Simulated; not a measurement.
# K2Cu2O4, r2SCAN: a self-consistent calculation at fixed positions

Program: an electronic-structure code (development build), plane waves with its own PAW datasets. The cell matches entry 1527505 of the Crystallography Open Database, at 1.048 times its volume per atom.

## Input

Lengths are in Å, energies in eV and positions fractional. Keys for the starting density, mixing and convergence are left out.

```yaml
crystal:
  lattice:
    - [2.21933828, 5.96732832, 0.0]
    - [2.21933828, -5.96732832, 0.0]
    - [0.0, 0.0, -5.50517778]
  atoms:
    - { symbol: K, position: [0.3, 0.7, 0.75] }
    - { symbol: K, position: [0.7, 0.3, 0.25] }
    - { symbol: Cu, position: [0.0, 0.0, 0.75] }
    - { symbol: Cu, position: [0.0, 0.0, 0.25] }
    - { symbol: O, position: [0.106, 0.894, 0.0] }
    - { symbol: O, position: [0.894, 0.106, 0.5] }
    - { symbol: O, position: [0.894, 0.106, 0.0] }
    - { symbol: O, position: [0.106, 0.894, 0.5] }
kpoints:
  mp_grid: { grid: [4, 4, 3], shift: [0.0, 0.0, 0.5] }
magnetization:
  spin_polarized: true
scf:
  occupations: { method: fermi_dirac, width: 0.0524 }
hamiltonian:
  pseudopotentials: { kind: paw }
  xc: r2scan
basis:
  ecutwfc: 500
```

## Result

- Free energy: -18620.4348 eV per cell, -2327.5544 eV per atom (its zero depends on the PAW datasets)
- Energy extrapolated to zero smearing: -18620.4348 eV per cell
- Valence electrons: 80
- k-points at the start of the run: 14
- Spin: collinear, with every site's spin moment under 0.01 μB

Electrons near each atom are the smooth valence density's integral over a sphere (radii in Å: K 1.40, Cu 1.40, O 0.95). The spheres may overlap, only waves up to 11 Å⁻¹ are summed, and the values aren't ionic charges.

| Atom | Electrons |
|---|---|
| K 1 | 7.86 |
| K 2 | 7.86 |
| Cu 3 | 19.55 |
| Cu 4 | 19.55 |
| O 5 | 5.62 |
| O 6 | 5.62 |
| O 7 | 5.62 |
| O 8 | 5.62 |

Long-wave Fourier components of the smooth valence density, as its integral over the cell times exp(-iG·r), in electrons:

| h k l | d, Å | Re | Im |
|---|---|---|---|
| 1 -1 0 | 5.967 | 28.2 | 0.00 |
| 0 1 0 | 4.160 | 44.9 | 0.00 |
| 1 0 0 | 4.160 | 44.9 | 0.00 |
| 1 -1 1 | 4.046 | -7.40 | 0.00 |
| 1 -1 -1 | 4.046 | 7.40 | 0.00 |
| 0 1 1 | 3.319 | -10.5 | 0.00 |
| 0 1 -1 | 3.319 | 10.5 | 0.00 |
| 1 0 1 | 3.319 | 10.5 | 0.00 |
| 1 0 -1 | 3.319 | -10.5 | 0.00 |
| 2 -2 0 | 2.984 | 15.6 | 0.00 |
| 1 -2 0 | 2.962 | 29.2 | 0.00 |
| 2 -1 0 | 2.962 | 29.2 | 0.00 |
| 0 0 2 | 2.753 | -19.9 | 0.00 |
| 2 -2 1 | 2.623 | 8.44 | 0.00 |

This state isn't known to be the ground state.
